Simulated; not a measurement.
# O2VLi, r2SCAN: a self-consistent calculation at fixed positions

Program: an electronic-structure code (development build), plane waves with its own PAW datasets. The cell is a known structure type with other elements put in, at an estimated volume. It was generated, and needn't be a real material.

## Input

Lengths are in Å, energies in eV and positions fractional. Keys for the starting density, mixing and convergence are left out.

```yaml
crystal:
  lattice:
    - [2.77607976, 0.0, 0.0]
    - [-1.38803988, 2.40415621, 0.0]
    - [-1.38803988, 0.80138508, 4.59803487]
  atoms:
    - { symbol: O, position: [0.2417, 0.7583, 0.7251] }
    - { symbol: O, position: [0.7583, 0.2417, 0.2749] }
    - { symbol: V, position: [0.5, 0.5, 0.5] }
    - { symbol: Li, position: [0.0, 0.0, 0.0] }
kpoints:
  mp_grid: { grid: [7, 7, 4], shift: [0.0, 0.0, 0.0] }
magnetization:
  spin_polarized: false
scf:
  occupations: { method: fermi_dirac }
  lower_state_search: "off"
hamiltonian:
  pseudopotentials: { kind: paw }
  xc: r2scan
basis:
  ecutwfc: 500
```

## Result

- Free energy: -4263.3485 eV per cell, -1065.8371 eV per atom (its zero depends on the PAW datasets)
- Energy extrapolated to zero smearing: -4263.3117 eV per cell
- Valence electrons: 28
- k-points at the start of the run: 60
- Spin: not polarised

Electrons near each atom are the smooth valence density's integral over a sphere (radii in Å: O 0.95, V 1.40, Li 1.40). The spheres may overlap, only waves up to 11 Å⁻¹ are summed, and the values aren't ionic charges.

| Atom | Electrons |
|---|---|
| O 1 | 5.92 |
| O 2 | 5.92 |
| V 3 | 14.00 |
| Li 4 | 3.84 |

Long-wave Fourier components of the smooth valence density, as its integral over the cell times exp(-iG·r), in electrons:

| h k l | d, Å | Re | Im |
|---|---|---|---|
| 0 0 1 | 4.598 | -9.74 | 0.00 |
| 1 -1 -1 | 2.369 | -4.84 | 0.00 |
| 0 1 0 | 2.369 | -4.84 | 0.00 |
| 1 0 0 | 2.369 | -4.84 | 0.00 |
| 0 0 2 | 2.299 | 1.34 | 0.00 |
| 0 1 1 | 2.270 | 1.06 | 0.00 |
| 1 0 -1 | 2.270 | 1.06 | 0.00 |
| 1 -1 0 | 2.270 | 1.06 | 0.00 |
| 1 0 1 | 1.972 | 13.0 | 0.00 |
| 1 -1 -2 | 1.972 | 13.0 | 0.00 |
| 0 1 -1 | 1.972 | 13.0 | 0.00 |
| 1 -1 1 | 1.812 | -2.29 | 0.00 |
| 0 1 2 | 1.812 | -2.29 | 0.00 |
| 1 0 -2 | 1.812 | -2.29 | 0.00 |

This state isn't known to be the ground state.
